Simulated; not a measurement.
# Si2Be, a composed functional: a self-consistent calculation at fixed positions

Program: an electronic-structure code (development build), plane waves with its own PAW datasets. The cell is a known structure type with other elements put in, then strained and with its atoms displaced. It was generated, and needn't be a real material.

## Input

Lengths are in Å, energies in eV and positions fractional. Keys for the starting density, mixing and convergence are left out.

```yaml
crystal:
  lattice:
    - [1.920648, 3.26446, -0.036529]
    - [-1.771644, 3.178432, 0.0057]
    - [-0.046462, -0.019583, 4.012301]
  atoms:
    - { symbol: Si, position: [0.337778, 0.324856, 0.493236] }
    - { symbol: Si, position: [0.667827, 0.655498, 0.51] }
    - { symbol: Be, position: [0.998141, 0.004689, 0.998605] }
kpoints:
  mp_grid: { grid: [4, 4, 3], shift: [0, 0, 0] }
magnetization:
  spin_polarized: false
scf:
  occupations: { method: fermi_dirac, width: 0.1384 }
hamiltonian:
  pseudopotentials: { kind: paw }
  xc: { preset: r2scan0, exx: 0.239 }
basis:
  ecutwfc: 500
```

## Result

The hybrid ran on the mesh above. Its free energy and density were then corrected to a 6×6×5 mesh, by adding the change that an r2SCAN run showed between the two meshes.

- Free energy: -1367.5534 eV per cell, -455.8511 eV per atom (its zero depends on the PAW datasets)
- Valence electrons: 10
- k-points at the start of the run: 26
- Spin: not polarised

Electrons near each atom are the smooth valence density's integral over a sphere (radii in Å: Si 1.40, Be 1.31). The spheres may overlap, only waves up to 11 Å⁻¹ are summed, and the values aren't ionic charges.

| Atom | Electrons |
|---|---|
| Si 1 | 3.90 |
| Si 2 | 3.90 |
| Be 3 | 1.29 |

Long-wave Fourier components of the smooth valence density, as its integral over the cell times exp(-iG·r), in electrons:

| h k l | d, Å | Re | Im |
|---|---|---|---|
| 0 0 1 | 4.011 | -3.01 | 0.05 |
| 1 0 0 | 3.266 | -0.83 | 0.03 |
| 1 1 0 | 3.219 | -0.72 | -0.07 |
| 0 1 0 | 3.139 | -0.74 | -0.10 |
| 1 0 -1 | 2.564 | 0.91 | -0.01 |
| 1 1 -1 | 2.521 | 0.69 | 0.02 |
| 1 0 1 | 2.503 | 0.70 | -0.01 |
| 1 1 1 | 2.500 | 0.75 | 0.02 |
| 0 1 1 | 2.490 | 0.66 | 0.02 |
| 0 1 -1 | 2.454 | 0.67 | 0.03 |
| 0 0 2 | 2.006 | 0.17 | 0.00 |
| 2 1 0 | 1.893 | -0.30 | -0.01 |
| 1 -1 0 | 1.844 | -0.39 | 0.03 |
| 1 2 0 | 1.819 | -0.48 | -0.05 |

This state isn't known to be the ground state.
